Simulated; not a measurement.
# O6Co2Ba2, a composed functional: a self-consistent calculation at fixed positions

Program: an electronic-structure code (development build), plane waves with its own PAW datasets. The cell is strained, with displaced atoms. It was generated, and needn't be a real material.

## Input

Lengths are in Å, energies in eV and positions fractional. Keys for the starting density, mixing and convergence are left out.

```yaml
crystal:
  lattice:
    - [2.853105, 5.019613, -0.027129]
    - [-2.764777, 4.968617, 0.026292]
    - [-0.04497, -0.000407, 4.736662]
  atoms:
    - { symbol: O, position: [0.299105, 0.848544, 0.502258] }
    - { symbol: O, position: [0.846876, 0.853961, 0.493017] }
    - { symbol: O, position: [0.851838, 0.296444, 0.498972] }
    - { symbol: Co, position: [0.986274, 0.009062, 0.250879] }
    - { symbol: Co, position: [0.006018, 0.995095, 0.743217] }
    - { symbol: Ba, position: [0.339373, 0.339272, 0.49875] }
    - { symbol: Ba, position: [0.665555, 0.66958, 0.993899] }
    - { symbol: O, position: [0.709852, 0.148626, 0.007079] }
    - { symbol: O, position: [0.141554, 0.146624, 0.994528] }
    - { symbol: O, position: [0.146036, 0.704432, 0.995157] }
kpoints:
  mp_grid: { grid: [4, 4, 4], shift: [0.5, 0.0, 0.5] }
magnetization:
  spin_polarized: false
scf:
  occupations: { method: fermi_dirac, width: 0.025 }
  lower_state_search: "off"
hamiltonian:
  pseudopotentials: { kind: paw }
  xc:
    exchange: { pbe: { weight: 1.0, kappa: 0.743, mu: 0.2231 } }
    correlation: lda
basis:
  ecutwfc: 420
```

## Result

- Free energy: -25797.7932 eV per cell, -2579.7793 eV per atom (its zero depends on the PAW datasets)
- Energy extrapolated to zero smearing: -25797.7792 eV per cell
- Valence electrons: 90
- k-points at the start of the run: 32
- Spin: not polarised

Electrons near each atom are the smooth valence density's integral over a sphere (radii in Å: O 0.95, Co 1.39, Ba 1.40). The spheres may overlap, only waves up to 11 Å⁻¹ are summed, and the values aren't ionic charges.

| Atom | Electrons |
|---|---|
| O 1 | 5.68 |
| O 2 | 5.68 |
| O 3 | 5.70 |
| Co 4 | 18.46 |
| Co 5 | 18.40 |
| Ba 6 | 7.36 |
| Ba 7 | 7.37 |
| O 8 | 5.72 |
| O 9 | 5.68 |
| O 10 | 5.69 |

Long-wave Fourier components of the smooth valence density, as its integral over the cell times exp(-iG·r), in electrons:

| h k l | d, Å | Re | Im |
|---|---|---|---|
| 1 1 0 | 4.994 | 33.9 | 0.38 |
| 1 0 0 | 4.933 | 33.1 | 1.17 |
| 0 1 0 | 4.858 | 33.0 | -0.13 |
| 0 0 1 | 4.736 | -0.72 | 0.09 |
| 1 0 -1 | 3.445 | -2.11 | 1.12 |
| 1 1 1 | 3.436 | 0.56 | -1.50 |
| 1 1 -1 | 3.436 | -1.63 | -1.35 |
| 0 1 1 | 3.420 | -1.79 | 0.84 |
| 1 0 1 | 3.388 | 2.26 | 1.10 |
| 0 1 -1 | 3.364 | 1.05 | 1.13 |
| 2 1 0 | 2.886 | 23.0 | 0.38 |
| 1 2 0 | 2.841 | 22.7 | -0.85 |
| 1 -1 0 | 2.808 | 22.2 | 1.52 |
| 2 2 0 | 2.497 | 8.93 | 0.32 |

This state isn't known to be the ground state.
